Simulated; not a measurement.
# Ge2Ho4, PBEsol: a self-consistent calculation at fixed positions

Program: an electronic-structure code (development build), plane waves with its own PAW datasets. The cell is a known structure type with other elements put in, then strained and with its atoms displaced. It was generated, and needn't be a real material.

## Input

Lengths are in Å, energies in eV and positions fractional. Keys for the starting density, mixing and convergence are left out.

```yaml
crystal:
  lattice:
    - [2.678258, 4.627794, -0.195073]
    - [-2.480077, 4.513374, -0.179501]
    - [-0.019474, -0.270449, 6.205879]
  atoms:
    - { symbol: Ge, position: [0.350291, 0.305946, 0.235073] }
    - { symbol: Ge, position: [0.670126, 0.640845, 0.749428] }
    - { symbol: Ho, position: [0.995149, 0.999885, 0.01608] }
    - { symbol: Ho, position: [0.012607, 0.962758, 0.489808] }
    - { symbol: Ho, position: [0.337132, 0.31669, 0.695178] }
    - { symbol: Ho, position: [0.726012, 0.607856, 0.268901] }
kpoints:
  mp_grid: { grid: [4, 4, 3], shift: [0.5, 0.0, 0.5] }
magnetization:
  spin_polarized: false
scf:
  occupations: { method: fermi_dirac }
  lower_state_search: "off"
hamiltonian:
  pseudopotentials: { kind: paw }
  xc: pbesol
basis:
  ecutwfc: 420
```

## Result

- Free energy: -53333.9540 eV per cell, -8888.9923 eV per atom (its zero depends on the PAW datasets)
- Energy extrapolated to zero smearing: -53332.7097 eV per cell
- Valence electrons: 112
- k-points at the start of the run: 24
- Spin: not polarised

Electrons near each atom are the smooth valence density's integral over a sphere (radii in Å: Ge 1.40, Ho 1.40). The spheres may overlap, only waves up to 11 Å⁻¹ are summed, and the values aren't ionic charges.

| Atom | Electrons |
|---|---|
| Ge 1 | 12.95 |
| Ge 2 | 12.88 |
| Ho 3 | 19.01 |
| Ho 4 | 19.11 |
| Ho 5 | 19.02 |
| Ho 6 | 19.07 |

Long-wave Fourier components of the smooth valence density, as its integral over the cell times exp(-iG·r), in electrons:

| h k l | d, Å | Re | Im |
|---|---|---|---|
| 0 0 1 | 6.190 | -7.41 | -3.99 |
| 1 0 0 | 4.572 | 9.85 | 2.29 |
| 1 1 0 | 4.555 | 4.52 | 1.30 |
| 0 1 0 | 4.405 | 1.70 | -2.85 |
| 1 1 -1 | 3.826 | 9.51 | -2.64 |
| 1 0 -1 | 3.760 | -6.90 | 10.2 |
| 0 1 -1 | 3.655 | -0.85 | -1.27 |
| 1 0 1 | 3.600 | 11.4 | -3.16 |
| 1 1 1 | 3.529 | -2.31 | -4.73 |
| 0 1 1 | 3.526 | 7.81 | -0.60 |
| 0 0 2 | 3.095 | -16.4 | -8.45 |
| 2 1 0 | 2.667 | 66.8 | -1.44 |
| 1 1 -2 | 2.666 | 34.0 | 2.78 |
| 1 0 -2 | 2.619 | 50.8 | -8.77 |

This state isn't known to be the ground state.
